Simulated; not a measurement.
# BiKCl2, r2SCAN with spin-orbit coupling: a self-consistent calculation at fixed positions

Program: an electronic-structure code (development build), plane waves with its own PAW datasets. The cell is a known structure type with other elements put in, at an estimated volume. It was generated, and needn't be a real material.

## Input

Lengths are in Å, energies in eV and positions fractional. Keys for the starting density, mixing and convergence are left out.

```yaml
crystal:
  lattice:
    - [2.124718, 3.680114, 0.0]
    - [-2.124718, 3.680114, 0.0]
    - [0.0, -2.45341, 7.578619]
  atoms:
    - { symbol: Bi, position: [0.0, 0.0, 0.0] }
    - { symbol: K, position: [0.5, 0.5, 0.5] }
    - { symbol: Cl, position: [0.73773, 0.73773, 0.21319] }
    - { symbol: Cl, position: [0.26227, 0.26227, 0.78681] }
kpoints:
  mp_grid: { grid: [5, 5, 3], shift: [0.5, 0.5, 0.0] }
magnetization:
  noncollinear: true
  spin_orbit: true
scf:
  occupations: { method: fermi_dirac }
hamiltonian:
  pseudopotentials: { kind: paw_fr }
  xc: r2scan
basis:
  ecutwfc: 500
```

## Result

- Free energy: -16089.6897 eV per cell, -4022.4224 eV per atom (its zero depends on the PAW datasets)
- Energy extrapolated to zero smearing: -16089.6870 eV per cell
- Valence electrons: 38
- k-points at the start of the run: 24
- Spin: spinor wavefunctions, with every site's spin moment under 0.01 μB

Electrons near each atom are the smooth valence density's integral over a sphere (radii in Å: Bi 1.40, K 1.40, Cl 1.28). The spheres may overlap, only waves up to 11 Å⁻¹ are summed, and the values aren't ionic charges.

| Atom | Electrons |
|---|---|
| Bi 1 | 12.81 |
| K 2 | 7.81 |
| Cl 3 | 6.24 |
| Cl 4 | 6.24 |

Long-wave Fourier components of the smooth valence density, as its integral over the cell times exp(-iG·r), in electrons:

| h k l | d, Å | Re | Im |
|---|---|---|---|
| 0 0 1 | 7.579 | 8.34 | 0.00 |
| 0 0 2 | 3.789 | 7.36 | 0.00 |
| 1 0 0 | 3.633 | 2.95 | 0.00 |
| 0 1 0 | 3.633 | 2.95 | 0.00 |
| 1 1 -1 | 3.633 | 2.95 | 0.00 |
| 1 0 -1 | 3.501 | 6.46 | 0.00 |
| 1 1 0 | 3.501 | 6.46 | 0.00 |
| 0 1 -1 | 3.501 | 6.46 | 0.00 |
| 1 0 1 | 3.089 | 20.4 | 0.00 |
| 0 1 1 | 3.089 | 20.4 | 0.00 |
| 1 1 -2 | 3.089 | 20.4 | 0.00 |
| 0 1 -2 | 2.861 | 0.30 | 0.00 |
| 1 0 -2 | 2.861 | 0.30 | 0.00 |
| 1 1 1 | 2.861 | 0.30 | 0.00 |

This state isn't known to be the ground state.
